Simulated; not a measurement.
# As2Li2In2, HSE06: a self-consistent calculation at fixed positions

Program: an electronic-structure code (development build), plane waves with its own PAW datasets. The cell is a known structure type with other elements put in, at an estimated volume. It was generated, and needn't be a real material.

## Input

Lengths are in Å, energies in eV and positions fractional. Keys for the starting density, mixing and convergence are left out.

```yaml
crystal:
  lattice:
    - [4.240729, 0.0, 0.0]
    - [0.0, 4.240729, 0.0]
    - [0.0, 0.0, 7.0347]
  atoms:
    - { symbol: As, position: [0.0, 0.5, 0.7783] }
    - { symbol: As, position: [0.5, 0.0, 0.2217] }
    - { symbol: Li, position: [0.0, 0.5, 0.353] }
    - { symbol: Li, position: [0.5, 0.0, 0.647] }
    - { symbol: In, position: [0.0, 0.0, 0.0] }
    - { symbol: In, position: [0.5, 0.5, 0.0] }
kpoints:
  mp_grid: { grid: [3, 3, 2], shift: [0, 0, 0] }
magnetization:
  spin_polarized: false
scf:
  occupations: { method: fermi_dirac }
hamiltonian:
  pseudopotentials: { kind: paw }
  xc: hse06
basis:
  ecutwfc: 420
```

## Result

The hybrid ran on the mesh above. Its free energy and density were then corrected to a 4×4×3 mesh, by adding the change that a PBE run showed between the two meshes.

- Free energy: -21326.8287 eV per cell, -3554.4715 eV per atom (its zero depends on the PAW datasets)
- Valence electrons: 62
- k-points at the start of the run: 6
- Spin: not polarised

Electrons near each atom are the smooth valence density's integral over a sphere (radii in Å: As 1.40, Li 1.40, In 1.40). The spheres may overlap, only waves up to 11 Å⁻¹ are summed, and the values aren't ionic charges.

| Atom | Electrons |
|---|---|
| As 1 | 14.18 |
| As 2 | 14.18 |
| Li 3 | 2.40 |
| Li 4 | 2.40 |
| In 5 | 11.77 |
| In 6 | 11.77 |

Long-wave Fourier components of the smooth valence density, as its integral over the cell times exp(-iG·r), in electrons:

| h k l | d, Å | Re | Im |
|---|---|---|---|
| 0 0 1 | 7.035 | 24.8 | 0.00 |
| 0 1 1 | 3.632 | 0.00 | -19.0 |
| 0 1 -1 | 3.632 | 0.00 | 19.0 |
| 1 0 1 | 3.632 | 0.00 | 19.0 |
| 1 0 -1 | 3.632 | 0.00 | -19.0 |
| 0 0 2 | 3.517 | -4.69 | 0.00 |
| 1 1 0 | 2.999 | -8.52 | 0.00 |
| 1 -1 0 | 2.999 | -8.52 | 0.00 |
| 1 1 1 | 2.759 | 12.7 | 0.00 |
| 1 1 -1 | 2.759 | 12.7 | 0.00 |
| 1 -1 1 | 2.759 | 12.7 | 0.00 |
| 1 -1 -1 | 2.759 | 12.7 | 0.00 |
| 0 1 2 | 2.707 | 0.00 | -9.83 |
| 0 1 -2 | 2.707 | 0.00 | 9.83 |

This state isn't known to be the ground state.
